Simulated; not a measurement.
# Tm2Ge4, PBE: a self-consistent calculation at fixed positions

Program: an electronic-structure code (development build), plane waves with its own PAW datasets. The cell is strained, with displaced atoms. It was generated, and needn't be a real material.

## Input

Lengths are in Å, energies in eV and positions fractional. Keys for the starting density, mixing and convergence are left out.

```yaml
crystal:
  lattice:
    - [4.119216, 0.050022, -0.035798]
    - [1.961248, -7.407975, -0.207711]
    - [0.034574, -0.093231, -3.866035]
  atoms:
    - { symbol: Tm, position: [0.104909, 0.792171, 0.745026] }
    - { symbol: Tm, position: [0.898438, 0.199298, 0.238293] }
    - { symbol: Ge, position: [0.757887, 0.509594, 0.728927] }
    - { symbol: Ge, position: [0.237053, 0.501717, 0.24459] }
    - { symbol: Ge, position: [0.47991, 0.106258, 0.767542] }
    - { symbol: Ge, position: [0.556801, 0.899245, 0.25188] }
kpoints:
  mp_grid: { grid: [5, 3, 5], shift: [0.0, 0.0, 0.5] }
magnetization:
  spin_polarized: false
scf:
  occupations: { method: fermi_dirac }
  lower_state_search: "off"
hamiltonian:
  pseudopotentials: { kind: paw }
  xc: pbe
basis:
  ecutwfc: 420
```

## Result

- Free energy: -43005.0813 eV per cell, -7167.5135 eV per atom (its zero depends on the PAW datasets)
- Energy extrapolated to zero smearing: -43004.7339 eV per cell
- Valence electrons: 102
- k-points at the start of the run: 38
- Spin: not polarised

Electrons near each atom are the smooth valence density's integral over a sphere (radii in Å: Tm 1.40, Ge 1.40). The spheres may overlap, only waves up to 11 Å⁻¹ are summed, and the values aren't ionic charges.

| Atom | Electrons |
|---|---|
| Tm 1 | 21.02 |
| Tm 2 | 21.02 |
| Ge 3 | 12.86 |
| Ge 4 | 12.86 |
| Ge 5 | 13.17 |
| Ge 6 | 13.17 |

Long-wave Fourier components of the smooth valence density, as the integral over the cell of the density times exp(-iG·r), in electrons:

| h k l | d, Å | Re | Im |
|---|---|---|---|
| 0 1 0 | 7.424 | 6.97 | 0.90 |
| 1 0 0 | 3.995 | 8.91 | 2.21 |
| 1 1 0 | 3.942 | 7.02 | 3.23 |
| 0 0 1 | 3.862 | 0.76 | -0.11 |
| 0 2 0 | 3.712 | -2.18 | -3.31 |
| 0 1 1 | 3.498 | -18.4 | -3.63 |
| 0 1 -1 | 3.358 | 22.0 | -1.51 |
| 1 -1 0 | 3.207 | -24.8 | 1.63 |
| 1 2 0 | 3.126 | -18.0 | 0.87 |
| 1 1 1 | 2.802 | -6.81 | 1.58 |
| 1 0 1 | 2.783 | 3.74 | -1.67 |
| 1 0 -1 | 2.770 | -4.57 | 0.16 |
| 0 2 1 | 2.746 | 1.04 | -3.54 |
| 1 1 -1 | 2.717 | 6.43 | 0.75 |

This state isn't known to be the ground state. Spin polarisation was switched off, and a magnetic state may lie much lower.
